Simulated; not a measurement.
# CoCr, PBE: a self-consistent calculation at fixed positions

Program: an electronic-structure code (development build), plane waves with its own PAW datasets. The cell is a known structure type with other elements put in, at an estimated volume, with no exact symmetry. It was generated, and needn't be a real material.

## Input

Lengths are in Å, energies in eV and positions fractional. Keys for the starting density, mixing and convergence are left out.

```yaml
crystal:
  lattice:
    - [2.77881089, -0.07692436, -0.00951701]
    - [0.12290336, 2.89765445, -0.1301701]
    - [-0.03937888, 0.01763302, 2.76658784]
  atoms:
    - { symbol: Co, position: [0.985362737, 0.992306799, 0.997051096], spin: 2.0, spin_axis: [0.0, 0.0, 1.0] }
    - { symbol: Cr, position: [0.515155893, 0.498155167, 0.501175314], spin: 2.0, spin_axis: [0.73739, 0.0, -0.67547] }
kpoints:
  mp_grid: { grid: [6, 6, 6], shift: [0.0, 0.5, 0.0] }
magnetization:
  noncollinear: true
  spin_orbit: false
scf:
  occupations: { method: fermi_dirac, width: 0.0726 }
hamiltonian:
  pseudopotentials: { kind: paw }
  xc: pbe
basis:
  ecutwfc: 420
```

## Result

The moments were held by a constraint that the input above leaves out: spin_locking {"lock_directions": true}.

- Free energy: -8503.2173 eV per cell, -4251.6087 eV per atom (its zero depends on the PAW datasets)
- Energy extrapolated to zero smearing: -8503.1706 eV per cell
- Valence electrons: 31
- k-points at the start of the run: 108
- Spin: spinor wavefunctions, with every site's spin moment under 0.01 μB

Electrons near each atom are the smooth valence density's integral over a sphere (radii in Å: Co 1.39, Cr 1.40). The spheres may overlap, only waves up to 11 Å⁻¹ are summed, and the values aren't ionic charges.

| Atom | Electrons |
|---|---|
| Co 1 | 17.17 |
| Cr 2 | 13.84 |

Long-wave Fourier components of the smooth valence density, as its integral over the cell times exp(-iG·r), in electrons:

| h k l | d, Å | Re | Im |
|---|---|---|---|
| 0 1 0 | 2.901 | 3.20 | 0.50 |
| 1 0 0 | 2.779 | 3.21 | 1.98 |
| 0 0 1 | 2.764 | 3.22 | 0.29 |
| 0 1 -1 | 2.041 | 16.4 | 0.42 |
| 1 1 0 | 2.021 | 16.1 | 0.79 |
| 1 -1 0 | 1.993 | 15.9 | -0.28 |
| 1 0 -1 | 1.977 | 15.8 | 0.13 |
| 0 1 1 | 1.964 | 15.7 | 0.65 |
| 1 0 1 | 1.943 | 15.5 | 0.38 |
| 1 1 -1 | 1.663 | 2.68 | 1.36 |
| 1 -1 1 | 1.628 | 2.71 | 1.06 |
| 1 -1 -1 | 1.606 | 2.69 | 0.68 |
| 1 1 1 | 1.602 | 2.59 | 1.65 |
| 0 2 0 | 1.450 | 10.9 | 0.75 |
